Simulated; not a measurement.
# CaB2Co2, r2SCAN: a self-consistent calculation at fixed positions

Program: an electronic-structure code (development build), plane waves with its own PAW datasets. The cell is a known structure type with other elements put in, then strained and with its atoms displaced. It was generated, and needn't be a real material.

## Input

Lengths are in Å, energies in eV and positions fractional. Keys for the starting density, mixing and convergence are left out.

```yaml
crystal:
  lattice:
    - [0.051344, 3.497746, -0.000755]
    - [3.400679, 0.051344, 0.006072]
    - [1.717906, 1.775553, -4.572177]
  atoms:
    - { symbol: Ca, position: [0.012648, 0.006878, 0.960556] }
    - { symbol: B, position: [0.418058, 0.414394, 0.211968] }
    - { symbol: B, position: [0.615487, 0.611981, 0.776596] }
    - { symbol: Co, position: [0.720528, 0.329792, 0.499872] }
    - { symbol: Co, position: [0.147681, 0.747232, 0.508315] }
kpoints:
  mp_grid: { grid: [6, 6, 4], shift: [0.5, 0.5, 0.5] }
magnetization:
  spin_polarized: false
scf:
  occupations: { method: fermi_dirac }
  lower_state_search: "off"
hamiltonian:
  pseudopotentials: { kind: paw }
  xc: r2scan
basis:
  ecutwfc: 500
```

## Result

- Free energy: -12396.9910 eV per cell, -2479.3982 eV per atom (its zero depends on the PAW datasets)
- Energy extrapolated to zero smearing: -12396.9413 eV per cell
- Valence electrons: 50
- k-points at the start of the run: 72
- Spin: not polarised

Electrons near each atom are the smooth valence density's integral over a sphere (radii in Å: Ca 1.40, B 1.15, Co 1.39). The spheres may overlap, only waves up to 11 Å⁻¹ are summed, and the values aren't ionic charges.

| Atom | Electrons |
|---|---|
| Ca 1 | 8.90 |
| B 2 | 2.80 |
| B 3 | 3.17 |
| Co 4 | 17.47 |
| Co 5 | 17.48 |

Long-wave Fourier components of the smooth valence density, as its integral over the cell times exp(-iG·r), in electrons:

| h k l | d, Å | Re | Im |
|---|---|---|---|
| 0 0 1 | 4.575 | -21.4 | 2.67 |
| 1 0 1 | 3.267 | -1.21 | -0.82 |
| 1 0 0 | 3.266 | 9.01 | 2.24 |
| 0 1 0 | 3.190 | -3.02 | 1.57 |
| 0 1 1 | 3.183 | 9.44 | -0.31 |
| 1 1 1 | 2.474 | -13.4 | -2.69 |
| 1 -1 0 | 2.402 | -11.1 | -13.7 |
| 1 0 2 | 2.299 | 8.29 | 2.98 |
| 1 0 -1 | 2.298 | -0.16 | -3.81 |
| 0 0 2 | 2.287 | 23.5 | 0.80 |
| 0 1 -1 | 2.274 | 10.6 | -2.52 |
| 0 1 2 | 2.266 | 0.47 | 3.10 |
| 1 1 0 | 2.179 | 22.2 | 2.55 |
| 1 1 2 | 2.175 | 22.3 | 3.69 |

This state isn't known to be the ground state.
